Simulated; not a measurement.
# W2BiCuO8, PBE: a self-consistent calculation at fixed positions

Program: an electronic-structure code (development build), plane waves with its own PAW datasets. The cell is disordered. It was generated, and needn't be a real material.

## Input

Lengths are in Å, energies in eV and positions fractional. Keys for the starting density, mixing and convergence are left out.

```yaml
crystal:
  lattice:
    - [5.479135, -0.245739, -0.608004]
    - [-0.759736, 6.616733, 0.608845]
    - [-0.083447, -1.149543, 4.816489]
  atoms:
    - { symbol: W, position: [0.148999, 0.349773, 0.52156] }
    - { symbol: W, position: [0.194517, 0.84702, 0.331065] }
    - { symbol: Bi, position: [0.646857, 0.770961, 0.008528] }
    - { symbol: Cu, position: [0.410002, 0.169718, 0.992243] }
    - { symbol: O, position: [0.565326, 0.140902, 0.558364] }
    - { symbol: O, position: [0.845268, 0.004634, 0.544029] }
    - { symbol: O, position: [0.874135, 0.63285, 0.581126] }
    - { symbol: O, position: [0.525302, 0.642923, 0.503272] }
    - { symbol: O, position: [0.845198, 0.149597, 0.08534] }
    - { symbol: O, position: [0.040372, 0.889574, 0.81416] }
    - { symbol: O, position: [0.635139, 0.388519, 0.400928] }
    - { symbol: O, position: [0.279281, 0.497735, 0.054454] }
kpoints:
  mp_grid: { grid: [4, 3, 4], shift: [0.0, 0.0, 0.0] }
magnetization:
  spin_polarized: false
scf:
  occupations: { method: fermi_dirac }
  lower_state_search: "off"
hamiltonian:
  pseudopotentials: { kind: paw }
  xc: pbe
basis:
  ecutwfc: 420
```

## Result

- Free energy: -44298.9974 eV per cell, -3691.5831 eV per atom (its zero depends on the PAW datasets)
- Energy extrapolated to zero smearing: -44298.7945 eV per cell
- Valence electrons: 110
- k-points at the start of the run: 26
- Spin: not polarised

Electrons near each atom are the smooth valence density's integral over a sphere (radii in Å: W 1.40, Bi 1.40, Cu 1.40, O 0.95). The spheres may overlap, only waves up to 11 Å⁻¹ are summed, and the values aren't ionic charges.

| Atom | Electrons |
|---|---|
| W 1 | 11.48 |
| W 2 | 11.66 |
| Bi 3 | 12.51 |
| Cu 4 | 17.98 |
| O 5 | 5.27 |
| O 6 | 5.29 |
| O 7 | 5.31 |
| O 8 | 5.38 |
| O 9 | 5.32 |
| O 10 | 5.33 |
| O 11 | 5.26 |
| O 12 | 5.37 |

Long-wave Fourier components of the smooth valence density, as the integral over the cell of the density times exp(-iG·r), in electrons:

| h k l | d, Å | Re | Im |
|---|---|---|---|
| 0 1 0 | 6.508 | 9.75 | -3.53 |
| 1 0 0 | 5.387 | -11.1 | -5.76 |
| 0 0 1 | 4.856 | 0.21 | -4.26 |
| 1 -1 0 | 4.589 | 10.7 | -6.58 |
| 0 1 -1 | 4.233 | 11.1 | -4.98 |
| 1 0 -1 | 3.888 | -11.2 | -7.16 |
| 1 1 0 | 3.816 | -8.35 | 11.5 |
| 0 1 1 | 3.622 | 13.1 | -2.36 |
| 1 0 1 | 3.379 | -19.9 | -0.90 |
| 1 -1 -1 | 3.345 | 4.30 | -10.2 |
| 1 1 -1 | 3.331 | -7.97 | 17.3 |
| 1 -1 1 | 3.326 | 5.92 | 2.43 |
| 0 2 0 | 3.254 | -14.3 | -4.90 |
| 1 -2 0 | 3.047 | 0.94 | -19.5 |

This state isn't known to be the ground state.
